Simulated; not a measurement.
# Cu2Sc2O4, PBE +U: a self-consistent calculation at fixed positions

Program: an electronic-structure code (development build), plane waves with its own PAW datasets. The cell matches entry 4000159 of the Crystallography Open Database, at 1.024 times its volume per atom.

## Input

Lengths are in Å, energies in eV and positions fractional. Keys for the starting density, mixing and convergence are left out.

```yaml
crystal:
  lattice:
    - [3.24240939, 0.0, 0.0]
    - [-1.6212047, 2.80800476, 0.0]
    - [0.0, 0.0, 11.49924261]
  atoms:
    - { symbol: Cu, position: [0.3333, 0.6667, 0.25] }
    - { symbol: Cu, position: [0.6666, 0.3333, 0.75] }
    - { symbol: Sc, position: [0.0, 0.0, 0.0] }
    - { symbol: Sc, position: [0.0, 0.0, 0.5] }
    - { symbol: O, position: [0.3333, 0.6667, 0.08945] }
    - { symbol: O, position: [0.6666, 0.3333, 0.58945] }
    - { symbol: O, position: [0.3333, 0.6667, 0.41055] }
    - { symbol: O, position: [0.6667, 0.3334, 0.91055] }
kpoints:
  mp_grid: { grid: [6, 6, 2], shift: [0.0, 0.0, 0.0] }
magnetization:
  spin_polarized: true
scf:
  occupations: { method: fermi_dirac, width: 0.0694 }
hamiltonian:
  pseudopotentials: { kind: paw }
  xc: pbe
  hubbard:
    projectors: all-electron-ortho-atomic
    sites: [{ species: Cu, l: d, u_eff: 4.37 }]
basis:
  ecutwfc: 420
```

## Result

- Free energy: -19799.6052 eV per cell, -2474.9506 eV per atom (its zero depends on the PAW datasets)
- Energy extrapolated to zero smearing: -19799.6052 eV per cell
- Valence electrons: 84
- k-points at the start of the run: 40
- Spin: collinear, with every site's spin moment under 0.01 μB

Electrons near each atom are the smooth valence density's integral over a sphere (radii in Å: Cu 1.40, Sc 1.40, O 0.95). The spheres may overlap, only waves up to 11 Å⁻¹ are summed, and the values aren't ionic charges.

| Atom | Electrons |
|---|---|
| Cu 1 | 18.94 |
| Cu 2 | 18.94 |
| Sc 3 | 9.89 |
| Sc 4 | 9.89 |
| O 5 | 5.76 |
| O 6 | 5.76 |
| O 7 | 5.76 |
| O 8 | 5.76 |

Long-wave Fourier components of the smooth valence density, as its integral over the cell times exp(-iG·r), in electrons:

| h k l | d, Å | Re | Im |
|---|---|---|---|
| 0 0 2 | 5.750 | -7.12 | 0.00 |
| 0 0 4 | 2.875 | 29.9 | 0.00 |
| 1 -1 0 | 2.808 | -10.9 | -0.01 |
| 1 0 0 | 2.808 | -10.9 | -0.01 |
| 0 1 0 | 2.808 | -10.9 | 0.00 |
| 1 -1 1 | 2.728 | 31.9 | 0.01 |
| 1 -1 -1 | 2.728 | -31.9 | -0.01 |
| 1 0 1 | 2.728 | -31.9 | -0.01 |
| 1 0 -1 | 2.728 | 31.9 | 0.01 |
| 0 1 1 | 2.728 | 31.9 | 0.00 |
| 0 1 -1 | 2.728 | -31.9 | 0.00 |
| 1 -1 2 | 2.523 | 20.7 | 0.00 |
| 1 -1 -2 | 2.523 | 20.7 | 0.00 |
| 1 0 2 | 2.523 | 20.7 | 0.01 |

This state isn't known to be the ground state.
